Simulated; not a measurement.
# Rh3B2Pr, PBE with spin-orbit coupling: a self-consistent calculation at fixed positions

Program: an electronic-structure code (development build), plane waves with its own PAW datasets. The cell is a known structure type with other elements put in, at an estimated volume. It was generated, and needn't be a real material.

## Input

Lengths are in Å, energies in eV and positions fractional. Keys for the starting density, mixing and convergence are left out.

```yaml
crystal:
  lattice:
    - [5.55961384, 0.0, 0.0]
    - [2.77980743, -4.8172905, 0.0]
    - [0.05044681, 0.0, -3.21874494]
  atoms:
    - { symbol: Rh, position: [0.5, 0.5, 0.5], spin: 1, spin_axis: [0.01567, 0.0, -0.99988] }
    - { symbol: Rh, position: [0.0, 0.5, 0.5], spin: 1, spin_axis: [0.01567, 0.0, -0.99988] }
    - { symbol: B, position: [0.336, 0.328, 0.0] }
    - { symbol: B, position: [0.664, 0.672, 0.0] }
    - { symbol: Pr, position: [0.0, 0.0, 0.0], spin: 2, spin_axis: [0.01567, 0.0, -0.99988] }
    - { symbol: Rh, position: [0.5, 0.0, 0.5], spin: 1, spin_axis: [0.01567, 0.0, -0.99988] }
kpoints:
  mp_grid: { grid: [4, 4, 6], shift: [0.0, 0.5, 0.5] }
magnetization:
  noncollinear: true
  spin_orbit: true
scf:
  occupations: { method: fermi_dirac, width: 0.0374 }
hamiltonian:
  pseudopotentials: { kind: paw_fr }
  xc: pbe
basis:
  ecutwfc: 420
```

## Result

- Free energy: -26470.8437 eV per cell, -4411.8073 eV per atom (its zero depends on the PAW datasets)
- Energy extrapolated to zero smearing: -26470.8285 eV per cell
- Valence electrons: 70
- k-points at the start of the run: 30
- Spin: spinor wavefunctions
- Total spin moment of the cell: about (1.8, 0.0, 1.0) μB

Electrons near each atom are the smooth valence density's integral over a sphere (radii in Å: Rh 1.40, B 1.15, Pr 1.40). The spheres may overlap, only waves up to 11 Å⁻¹ are summed, and the values aren't ionic charges. The spin moments are the program's own, under a smooth weight round each atom that overlaps its neighbours', so an atom can show some of a neighbour's spin and they needn't add up to the total.

| Atom | Electrons | Spin moment (x, y, z), μB |
|---|---|---|
| Rh 1 | 16.43 | 0.00, 0.00, -0.01 |
| Rh 2 | 16.43 | 0.00, 0.00, -0.01 |
| B 3 | 2.80 | 0.00, 0.00, 0.00 |
| B 4 | 2.80 | 0.00, 0.00, 0.00 |
| Pr 5 | 10.46 | 1.51, 0.00, 0.86 |
| Rh 6 | 16.46 | 0.00, 0.00, 0.00 |

Long-wave Fourier components of the smooth valence density, as the integral over the cell of the density times exp(-iG·r), in electrons:

| h k l | d, Å | Re | Im |
|---|---|---|---|
| 0 1 0 | 4.817 | -7.06 | 0.00 |
| 1 0 0 | 4.815 | -7.25 | 0.00 |
| 1 1 0 | 4.815 | -7.25 | 0.00 |
| 0 0 1 | 3.219 | -24.8 | 0.00 |
| 1 2 0 | 2.781 | -2.84 | 0.00 |
| 1 -1 0 | 2.781 | -2.84 | 0.00 |
| 2 1 0 | 2.780 | -2.85 | 0.00 |
| 1 0 1 | 2.693 | 13.3 | 0.00 |
| 1 1 1 | 2.693 | 13.3 | 0.00 |
| 0 1 1 | 2.676 | 13.3 | 0.00 |
| 0 1 -1 | 2.676 | 13.3 | 0.00 |
| 1 0 -1 | 2.659 | 13.1 | 0.00 |
| 1 1 -1 | 2.659 | 13.1 | 0.00 |
| 0 2 0 | 2.409 | 28.5 | 0.00 |

This state isn't known to be the ground state. An open f shell has many self-consistent states, and a run often ends in a higher one.
